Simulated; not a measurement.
# NiO2H2Rh, r2SCAN: a self-consistent calculation at fixed positions

Program: an electronic-structure code (development build), plane waves with its own PAW datasets. The cell is a crystal's, with a point defect. It was generated, and needn't be a real material.

## Input

Lengths are in Å, energies in eV and positions fractional. Keys for the starting density, mixing and convergence are left out.

```yaml
crystal:
  lattice:
    - [3.486784, 0.008714, 0.019299]
    - [-1.735845, 2.992602, 0.012965]
    - [0.028429, 0.038467, 5.086545]
  atoms:
    - { symbol: Ni, position: [0.025833, 0.003622, 0.996926], spin: 2.0 }
    - { symbol: O, position: [0.323144, 0.664454, 0.221874] }
    - { symbol: O, position: [0.705451, 0.368353, 0.815604] }
    - { symbol: H, position: [0.345219, 0.66164, 0.450956] }
    - { symbol: H, position: [0.682507, 0.334086, 0.541176] }
    - { symbol: Rh, position: [0.032711, 0.136982, 0.50611], spin: -1.0 }
kpoints:
  mp_grid: { grid: [6, 6, 4], shift: [0.0, 0.0, 0.0] }
magnetization:
  spin_polarized: true
scf:
  occupations: { method: fermi_dirac }
hamiltonian:
  pseudopotentials: { kind: paw }
  xc: r2scan
total_charge: 1
basis:
  ecutwfc: 500
```

## Result

- Free energy: -13434.8225 eV per cell, -2239.1371 eV per atom (its zero depends on the PAW datasets)
- Energy extrapolated to zero smearing: -13434.8193 eV per cell
- Valence electrons: 48
- k-points at the start of the run: 76
- Spin: collinear
- Total spin moment of the cell: about 0.0 μB

Electrons near each atom are the smooth valence density's integral over a sphere (radii in Å: Ni 1.38, O 0.95, H 0.66, Rh 1.40). The spheres may overlap, only waves up to 11 Å⁻¹ are summed, and the values aren't ionic charges. The spin moments are the program's own, from other spheres that don't overlap.

| Atom | Electrons | Spin moment, μB |
|---|---|---|
| Ni 1 | 16.89 | 1.65 |
| O 2 | 5.59 | -0.05 |
| O 3 | 5.49 | -0.07 |
| H 4 | 0.82 | 0.01 |
| H 5 | 0.64 | 0.02 |
| Rh 6 | 16.11 | -0.84 |

Long-wave Fourier components of the smooth valence density, as its integral over the cell times exp(-iG·r), in electrons:

| h k l | d, Å | Re | Im |
|---|---|---|---|
| 0 0 1 | 5.086 | 3.40 | 0.45 |
| 1 0 0 | 3.020 | 20.0 | -4.01 |
| 1 -1 0 | 3.007 | 16.4 | 4.64 |
| 0 1 0 | 2.997 | 14.4 | -7.86 |
| 1 0 1 | 2.617 | -4.25 | 2.11 |
| 0 1 1 | 2.599 | 12.0 | 6.35 |
| 1 -1 1 | 2.591 | 10.6 | -7.50 |
| 1 -1 -1 | 2.586 | -2.09 | -8.99 |
| 1 0 -1 | 2.577 | 9.84 | -0.62 |
| 0 1 -1 | 2.565 | -0.93 | 6.17 |
| 0 0 2 | 2.543 | 15.9 | 1.33 |
| 1 0 2 | 1.962 | 15.4 | -2.67 |
| 0 1 2 | 1.954 | 18.5 | -7.00 |
| 1 -1 2 | 1.944 | 20.0 | 1.47 |

This state isn't known to be the ground state.
